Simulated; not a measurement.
# Zn2Te2N4H7, PBE: a self-consistent calculation at fixed positions

Program: an electronic-structure code (development build), plane waves with its own PAW datasets. The cell is a crystal's, with a point defect. It was generated, and needn't be a real material.

## Input

Lengths are in Å, energies in eV and positions fractional. Keys for the starting density, mixing and convergence are left out.

```yaml
crystal:
  lattice:
    - [4.08342, 0.08117, -0.087411]
    - [0.132759, 6.670153, -0.054641]
    - [-1.245499, -0.078874, 7.194405]
  atoms:
    - { symbol: Zn, position: [0.768309, 0.952603, 0.541496] }
    - { symbol: Zn, position: [0.233105, 0.460321, 0.448958] }
    - { symbol: Te, position: [0.793425, 0.330363, 0.623374] }
    - { symbol: Te, position: [0.229159, 0.82738, 0.373989] }
    - { symbol: "N", position: [0.832691, 0.842504, 0.814229] }
    - { symbol: "N", position: [0.171768, 0.337982, 0.184675] }
    - { symbol: H, position: [0.814646, 0.683091, 0.808582] }
    - { symbol: H, position: [0.182583, 0.191103, 0.199735] }
    - { symbol: H, position: [0.071426, 0.873688, 0.885412] }
    - { symbol: H, position: [0.935059, 0.368112, 0.121386] }
    - { symbol: "N", position: [0.605299, 0.91119, 0.929879] }
    - { symbol: "N", position: [0.401118, 0.399529, 0.069731] }
    - { symbol: H, position: [0.618421, 0.037641, 0.921029] }
    - { symbol: H, position: [0.755131, 0.874003, 0.061439] }
    - { symbol: H, position: [0.251802, 0.380085, 0.94795] }
kpoints:
  mp_grid: { grid: [5, 3, 3], shift: [0.5, 0.5, 0.0] }
magnetization:
  spin_polarized: false
scf:
  occupations: { method: fermi_dirac }
  lower_state_search: "off"
hamiltonian:
  pseudopotentials: { kind: paw }
  xc: pbe
basis:
  ecutwfc: 420
```

## Result

- Free energy: -22244.1876 eV per cell, -1482.9458 eV per atom (its zero depends on the PAW datasets)
- Energy extrapolated to zero smearing: -22244.1117 eV per cell
- Valence electrons: 83
- k-points at the start of the run: 23
- Spin: not polarised

Electrons near each atom are the smooth valence density's integral over a sphere (radii in Å: Zn 1.40, Te 1.40, N 1.02, H 0.66). The spheres may overlap, only waves up to 11 Å⁻¹ are summed, and the values aren't ionic charges.

| Atom | Electrons |
|---|---|
| Zn 1 | 11.51 |
| Zn 2 | 11.51 |
| Te 3 | 14.26 |
| Te 4 | 14.31 |
| N 5 | 5.49 |
| N 6 | 5.56 |
| H 7 | 0.88 |
| H 8 | 1.02 |
| H 9 | 0.92 |
| H 10 | 0.99 |
| N 11 | 5.65 |
| N 12 | 5.13 |
| H 13 | 1.36 |
| H 14 | 0.90 |
| H 15 | 1.05 |

Long-wave Fourier components of the smooth valence density, as its integral over the cell times exp(-iG·r), in electrons:

| h k l | d, Å | Re | Im |
|---|---|---|---|
| 0 0 1 | 7.165 | -25.1 | -0.47 |
| 0 1 0 | 6.666 | 0.67 | 0.11 |
| 0 1 -1 | 4.917 | -3.06 | -5.34 |
| 0 1 1 | 4.845 | 4.90 | 3.69 |
| 1 0 0 | 4.007 | 5.37 | 0.17 |
| 1 0 -1 | 3.822 | 20.7 | -0.50 |
| 0 0 2 | 3.583 | 15.6 | 1.41 |
| 1 1 0 | 3.490 | 3.03 | 14.3 |
| 1 -1 0 | 3.380 | -4.94 | 15.9 |
| 1 1 -1 | 3.378 | -13.2 | -1.79 |
| 0 2 0 | 3.333 | 3.20 | 41.2 |
| 1 -1 -1 | 3.256 | 12.5 | -4.39 |
| 1 0 1 | 3.243 | -34.9 | 1.14 |
| 0 1 -2 | 3.176 | 23.6 | -7.87 |

This state isn't known to be the ground state.
